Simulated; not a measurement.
# Ni8Tm2B2, PBE: a self-consistent calculation at fixed positions

Program: an electronic-structure code (development build), plane waves with its own PAW datasets. The cell is strained, with displaced atoms. It was generated, and needn't be a real material.

## Input

Lengths are in Å, energies in eV and positions fractional. Keys for the starting density, mixing and convergence are left out.

```yaml
crystal:
  lattice:
    - [4.948594, 0.006344, -0.021395]
    - [-2.468803, 4.30711, 0.028656]
    - [-0.029837, 0.028918, 7.016155]
  atoms:
    - { symbol: Ni, position: [0.33413, 0.673986, 0.99902] }
    - { symbol: Ni, position: [0.667575, 0.328302, 0.001927] }
    - { symbol: Tm, position: [0.004639, 0.005429, 0.001554] }
    - { symbol: Ni, position: [0.502414, 0.008261, 0.289245] }
    - { symbol: Ni, position: [0.505781, 0.498914, 0.291683] }
    - { symbol: Ni, position: [0.993459, 0.498083, 0.289502] }
    - { symbol: Ni, position: [0.001449, 0.503673, 0.715127] }
    - { symbol: Ni, position: [0.498776, 0.489622, 0.718082] }
    - { symbol: Ni, position: [0.490719, 0.996697, 0.713164] }
    - { symbol: B, position: [0.334514, 0.670307, 0.494906] }
    - { symbol: B, position: [0.668627, 0.340034, 0.499463] }
    - { symbol: Tm, position: [0.995034, 0.988979, 0.494743] }
kpoints:
  mp_grid: { grid: [4, 4, 3], shift: [0.0, 0.5, 0.0] }
magnetization:
  spin_polarized: false
scf:
  occupations: { method: fermi_dirac }
  lower_state_search: "off"
hamiltonian:
  pseudopotentials: { kind: paw }
  xc: pbe
basis:
  ecutwfc: 420
```

## Result

- Free energy: -72857.1415 eV per cell, -6071.4285 eV per atom (its zero depends on the PAW datasets)
- Energy extrapolated to zero smearing: -72856.6182 eV per cell
- Valence electrons: 196
- k-points at the start of the run: 24
- Spin: not polarised

Electrons near each atom are the smooth valence density's integral over a sphere (radii in Å: Ni 1.38, Tm 1.40, B 1.15). The spheres may overlap, only waves up to 11 Å⁻¹ are summed, and the values aren't ionic charges.

| Atom | Electrons |
|---|---|
| Ni 1 | 17.68 |
| Ni 2 | 17.72 |
| Tm 3 | 20.89 |
| Ni 4 | 18.11 |
| Ni 5 | 18.14 |
| Ni 6 | 18.12 |
| Ni 7 | 18.05 |
| Ni 8 | 18.02 |
| Ni 9 | 18.05 |
| B 10 | 3.03 |
| B 11 | 3.11 |
| Tm 12 | 20.93 |

Long-wave Fourier components of the smooth valence density, as its integral over the cell times exp(-iG·r), in electrons:

| h k l | d, Å | Re | Im |
|---|---|---|---|
| 0 0 1 | 7.016 | 5.11 | -0.68 |
| 0 1 0 | 4.310 | -10.5 | -0.60 |
| 1 0 0 | 4.296 | -11.5 | 0.42 |
| 1 -1 0 | 4.287 | -12.5 | -4.10 |
| 0 1 1 | 3.686 | -6.21 | -2.35 |
| 1 -1 -1 | 3.677 | -6.78 | 2.15 |
| 1 0 -1 | 3.669 | -8.73 | -0.29 |
| 0 1 -1 | 3.659 | -4.48 | -0.58 |
| 1 0 1 | 3.659 | -3.48 | -1.90 |
| 1 -1 1 | 3.639 | -7.14 | 0.89 |
| 0 0 2 | 3.508 | -11.0 | 3.51 |
| 0 1 2 | 2.732 | 39.5 | 0.67 |
| 1 -1 -2 | 2.730 | 38.0 | 0.85 |
| 1 0 -2 | 2.722 | 39.1 | 0.33 |

This state isn't known to be the ground state.
